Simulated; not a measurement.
# Ba2YO6Re, PBE: a self-consistent calculation at fixed positions

Program: an electronic-structure code (development build), plane waves with its own PAW datasets. The cell is disordered. It was generated, and needn't be a real material.

## Input

Lengths are in Å, energies in eV and positions fractional. Keys for the starting density, mixing and convergence are left out.

```yaml
crystal:
  lattice:
    - [5.472879, 0.384213, 0.680392]
    - [0.134284, 5.640653, -0.725926]
    - [1.408905, 0.542536, 5.019631]
  atoms:
    - { symbol: Ba, position: [0.533472, 0.972182, 0.288246] }
    - { symbol: Ba, position: [0.397254, 0.488709, 0.676334] }
    - { symbol: "Y", position: [0.887007, 0.803854, 0.641289] }
    - { symbol: O, position: [0.28286, 0.852478, 0.999283] }
    - { symbol: O, position: [0.267648, 0.255769, 0.109529] }
    - { symbol: O, position: [0.2708, 0.073178, 0.802924] }
    - { symbol: O, position: [0.044379, 0.682363, 0.160148] }
    - { symbol: O, position: [0.138608, 0.479597, 0.336625] }
    - { symbol: O, position: [0.877283, 0.325635, 0.429853] }
    - { symbol: Re, position: [0.864624, 0.286531, 0.844155] }
kpoints:
  mp_grid: { grid: [4, 3, 4], shift: [0.5, 0.5, 0.5] }
magnetization:
  spin_polarized: false
scf:
  occupations: { method: fermi_dirac }
  lower_state_search: "off"
hamiltonian:
  pseudopotentials: { kind: paw }
  xc: pbe
basis:
  ecutwfc: 420
```

## Result

- Free energy: -30001.8369 eV per cell, -3000.1837 eV per atom (its zero depends on the PAW datasets)
- Energy extrapolated to zero smearing: -30001.7138 eV per cell
- Valence electrons: 82
- k-points at the start of the run: 24
- Spin: not polarised

Electrons near each atom are the smooth valence density's integral over a sphere (radii in Å: Ba 1.40, Y 1.40, O 0.95, Re 1.40). The spheres may overlap, only waves up to 11 Å⁻¹ are summed, and the values aren't ionic charges.

| Atom | Electrons |
|---|---|
| Ba 1 | 7.57 |
| Ba 2 | 7.63 |
| Y 3 | 8.98 |
| O 4 | 5.55 |
| O 5 | 5.49 |
| O 6 | 5.54 |
| O 7 | 5.54 |
| O 8 | 5.56 |
| O 9 | 5.53 |
| Re 10 | 13.46 |

Long-wave Fourier components of the smooth valence density, as its integral over the cell times exp(-iG·r), in electrons:

| h k l | d, Å | Re | Im |
|---|---|---|---|
| 0 1 0 | 5.666 | -2.32 | -7.67 |
| 1 0 0 | 5.068 | 12.3 | -6.09 |
| 0 0 1 | 4.819 | 3.80 | 5.88 |
| 1 0 1 | 4.482 | -8.03 | -6.79 |
| 1 1 0 | 3.956 | -4.93 | -2.22 |
| 0 1 -1 | 3.759 | 1.19 | -5.03 |
| 1 -1 0 | 3.621 | -11.7 | 0.54 |
| 0 1 1 | 3.588 | 10.6 | -1.04 |
| 1 1 1 | 3.576 | 11.4 | 5.24 |
| 1 -1 1 | 3.457 | -2.01 | 3.23 |
| 1 0 -1 | 2.959 | 5.27 | -9.46 |
| 0 2 0 | 2.833 | -8.64 | 9.86 |
| 2 0 1 | 2.728 | -25.1 | -5.59 |
| 1 1 -1 | 2.714 | -5.52 | -15.9 |

This state isn't known to be the ground state.
